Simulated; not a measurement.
# Cu2Sm2, r2SCAN +U: a self-consistent calculation at fixed positions

Program: an electronic-structure code (development build), plane waves with its own PAW datasets. The cell is a known structure type with other elements put in, at an estimated volume. It was generated, and needn't be a real material.

## Input

Lengths are in Å, energies in eV and positions fractional. Keys for the starting density, mixing and convergence are left out.

```yaml
crystal:
  lattice:
    - [4.73870765, 0.0, 0.0]
    - [0.0, 4.73870765, 0.0]
    - [0.0, 0.0, 4.1404283]
  atoms:
    - { symbol: Cu, position: [0.0, 0.0, 0.0], spin: 1.0 }
    - { symbol: Cu, position: [0.5, 0.5, 0.0], spin: 1.0 }
    - { symbol: Sm, position: [0.0, 0.5, 0.5], spin: 5.0 }
    - { symbol: Sm, position: [0.5, 0.0, 0.5], spin: 5.0 }
kpoints:
  mp_grid: { grid: [4, 4, 4], shift: [0.0, 0.0, 0.0] }
magnetization:
  spin_polarized: true
scf:
  occupations: { method: fermi_dirac }
hamiltonian:
  pseudopotentials: { kind: paw }
  xc: r2scan
  hubbard:
    projectors: all-electron-ortho-atomic
    sites:
      - { species: Cu, l: d, u: 1.82, j: 0.67 }
      - { species: Sm, l: f, u: 2.89, j: 0.86 }
basis:
  ecutwfc: 500
```

## Result

- Free energy: -29778.5679 eV per cell, -7444.6420 eV per atom (its zero depends on the PAW datasets)
- Energy extrapolated to zero smearing: -29778.5026 eV per cell
- Valence electrons: 70
- k-points at the start of the run: 36 (the crystal's symmetry wasn't imposed)
- Spin: collinear
- Total spin moment of the cell: about 0.1 μB

Electrons near each atom are the smooth valence density's integral over a sphere (radii in Å: Cu 1.40, Sm 1.40). The spheres may overlap, only waves up to 11 Å⁻¹ are summed, and the values aren't ionic charges. The spin moments are the program's own, from other spheres that don't overlap.

| Atom | Electrons | Spin moment, μB |
|---|---|---|
| Cu 1 | 18.36 | 0.01 |
| Cu 2 | 18.36 | 0.01 |
| Sm 3 | 13.90 | 0.03 |
| Sm 4 | 13.90 | 0.03 |

Long-wave Fourier components of the smooth valence density, as the integral over the cell of the density times exp(-iG·r), in electrons:

| h k l | d, Å | Re | Im |
|---|---|---|---|
| 0 0 1 | 4.140 | 10.4 | 0.00 |
| 1 1 0 | 3.351 | 11.3 | 0.00 |
| 1 -1 0 | 3.351 | 11.3 | 0.00 |
| 1 1 1 | 2.605 | 42.4 | 0.00 |
| 1 1 -1 | 2.605 | 42.4 | 0.00 |
| 1 -1 1 | 2.605 | 42.4 | 0.00 |
| 1 -1 -1 | 2.605 | 42.4 | 0.00 |
| 0 2 0 | 2.369 | 39.3 | 0.00 |
| 2 0 0 | 2.369 | 39.3 | 0.00 |
| 0 0 2 | 2.070 | 34.5 | 0.00 |
| 0 2 1 | 2.056 | 12.1 | 0.00 |
| 0 2 -1 | 2.056 | 12.1 | 0.00 |
| 2 0 1 | 2.056 | 12.1 | 0.00 |
| 2 0 -1 | 2.056 | 12.1 | 0.00 |

This state isn't known to be the ground state. An open f shell has many self-consistent states, and a run often ends in a higher one.
